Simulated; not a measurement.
# CH4, RPBE: a self-consistent calculation at fixed positions

Program: an electronic-structure code (development build), plane waves with its own PAW datasets. The system is an isolated atom, molecule or cluster in a periodic box.

## Input

Lengths are in Å, energies in eV and positions fractional. Keys for the starting density, mixing and convergence are left out.

```yaml
crystal:
  lattice:
    - [13.129068, 0.0, 0.0]
    - [0.0, 13.176002, 0.0]
    - [0.0, 0.0, 13.040684]
  atoms:
    - { symbol: C, position: [0.499374596, 0.485425086, 0.495734464] }
    - { symbol: H, position: [0.44022685, 0.447468278, 0.556789488] }
    - { symbol: H, position: [0.511716507, 0.438658737, 0.443210512] }
    - { symbol: H, position: [0.55977315, 0.494988994, 0.553254534] }
    - { symbol: H, position: [0.47813346, 0.561341263, 0.477851295] }
kpoints:
  mp_grid: { grid: [1, 1, 1], shift: [0.0, 0.0, 0.0] }
magnetization:
  spin_polarized: false
scf:
  occupations: { method: fermi_dirac }
  lower_state_search: "off"
hamiltonian:
  pseudopotentials: { kind: paw }
  xc: rpbe
basis:
  ecutwfc: 420
```

## Result

- Free energy: -316.7024 eV per cell, -63.3405 eV per atom (its zero depends on the PAW datasets)
- Energy extrapolated to zero smearing: -316.7024 eV per cell
- Valence electrons: 8
- k-points at the start of the run: 1
- Spin: not polarised

Electrons near each atom are the smooth valence density's integral over a sphere (radii in Å: C 1.06, H 0.66). The spheres may overlap, only waves up to 11 Å⁻¹ are summed, and the values aren't ionic charges.

| Atom | Electrons |
|---|---|
| C 1 | 4.67 |
| H 2 | 0.74 |
| H 3 | 1.09 |
| H 4 | 0.87 |
| H 5 | 0.91 |

Long-wave Fourier components of the smooth valence density, as its integral over the cell times exp(-iG·r), in electrons:

| h k l | d, Å | Re | Im |
|---|---|---|---|
| 0 1 0 | 13.176 | -7.60 | -0.70 |
| 1 0 0 | 13.129 | -7.64 | -0.09 |
| 0 0 1 | 13.041 | -7.62 | 0.08 |
| 1 1 0 | 9.300 | 7.23 | 0.73 |
| 1 -1 0 | 9.300 | 7.29 | -0.60 |
| 0 1 1 | 9.269 | 7.28 | 0.56 |
| 0 1 -1 | 9.269 | 7.20 | 0.74 |
| 1 0 1 | 9.252 | 7.30 | 0.05 |
| 1 0 -1 | 9.252 | 7.27 | 0.12 |
| 1 1 1 | 7.572 | -6.93 | -0.67 |
| 1 1 -1 | 7.572 | -6.86 | -0.68 |
| 1 -1 1 | 7.572 | -6.93 | 0.65 |
| 1 -1 -1 | 7.572 | -6.97 | 0.46 |
| 0 2 0 | 6.588 | 6.50 | 1.27 |

This state isn't known to be the ground state.
